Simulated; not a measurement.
# P2Cu2Th, r2SCAN +U: a self-consistent calculation at fixed positions

Program: an electronic-structure code (development build), plane waves with its own PAW datasets. The cell is strained, with displaced atoms. It was generated, and needn't be a real material.

## Input

Lengths are in Å, energies in eV and positions fractional. Keys for the starting density, mixing and convergence are left out.

```yaml
crystal:
  lattice:
    - [2.046722, 3.549511, 0.000231]
    - [-2.045667, 3.548902, -0.000834]
    - [0.00171, -0.000559, 6.570666]
  atoms:
    - { symbol: P, position: [0.333618, 0.333996, 0.270227] }
    - { symbol: P, position: [0.640704, 0.682499, 0.734117] }
    - { symbol: Cu, position: [0.32173, 0.342599, 0.632328] }
    - { symbol: Cu, position: [0.688299, 0.664118, 0.357559] }
    - { symbol: Th, position: [0.005221, 0.983465, 0.005255] }
kpoints:
  mp_grid: { grid: [5, 5, 3], shift: [0.0, 0.0, 0.0] }
magnetization:
  spin_polarized: false
scf:
  occupations: { method: tetrahedron }
  lower_state_search: "off"
hamiltonian:
  pseudopotentials: { kind: paw }
  xc: r2scan
  hubbard:
    projectors: all-electron-ortho-atomic
    sites: [{ species: Cu, l: d, u: 7.71, j: 0.89 }]
basis:
  ecutwfc: 500
```

## Result

- Free energy: -28028.1449 eV per cell, -5605.6290 eV per atom (its zero depends on the PAW datasets)
- Valence electrons: 60
- k-points at the start of the run: 38
- Spin: not polarised

Electrons near each atom are the smooth valence density's integral over a sphere (radii in Å: P 1.39, Cu 1.40, Th 1.40). The spheres may overlap, only waves up to 11 Å⁻¹ are summed, and the values aren't ionic charges.

| Atom | Electrons |
|---|---|
| P 1 | 4.78 |
| P 2 | 4.72 |
| Cu 3 | 18.67 |
| Cu 4 | 18.69 |
| Th 5 | 8.48 |

Eigenvalues of the Hubbard occupation matrices (for one spin):

- Cu 3 3d: 0.97 0.98 0.98 0.99 0.99
- Cu 4 3d: 0.97 0.98 0.98 0.99 0.99

Long-wave Fourier components of the smooth valence density, as its integral over the cell times exp(-iG·r), in electrons:

| h k l | d, Å | Re | Im |
|---|---|---|---|
| 0 0 1 | 6.571 | -15.0 | -1.01 |
| 1 1 0 | 3.549 | -14.7 | 1.22 |
| 1 0 0 | 3.546 | -10.5 | -0.01 |
| 0 1 0 | 3.545 | -13.8 | 1.02 |
| 0 0 2 | 3.285 | -4.50 | -0.50 |
| 1 1 -1 | 3.123 | 30.2 | -2.22 |
| 1 1 1 | 3.123 | -0.32 | 0.38 |
| 1 0 1 | 3.121 | 29.6 | -0.48 |
| 0 1 -1 | 3.120 | -1.20 | 0.89 |
| 1 0 -1 | 3.120 | -5.34 | 1.14 |
| 0 1 1 | 3.119 | 30.1 | 0.86 |
| 1 1 -2 | 2.411 | -15.7 | 2.59 |
| 1 1 2 | 2.411 | 26.6 | 0.25 |
| 1 0 2 | 2.410 | -18.3 | -0.85 |

This state isn't known to be the ground state.
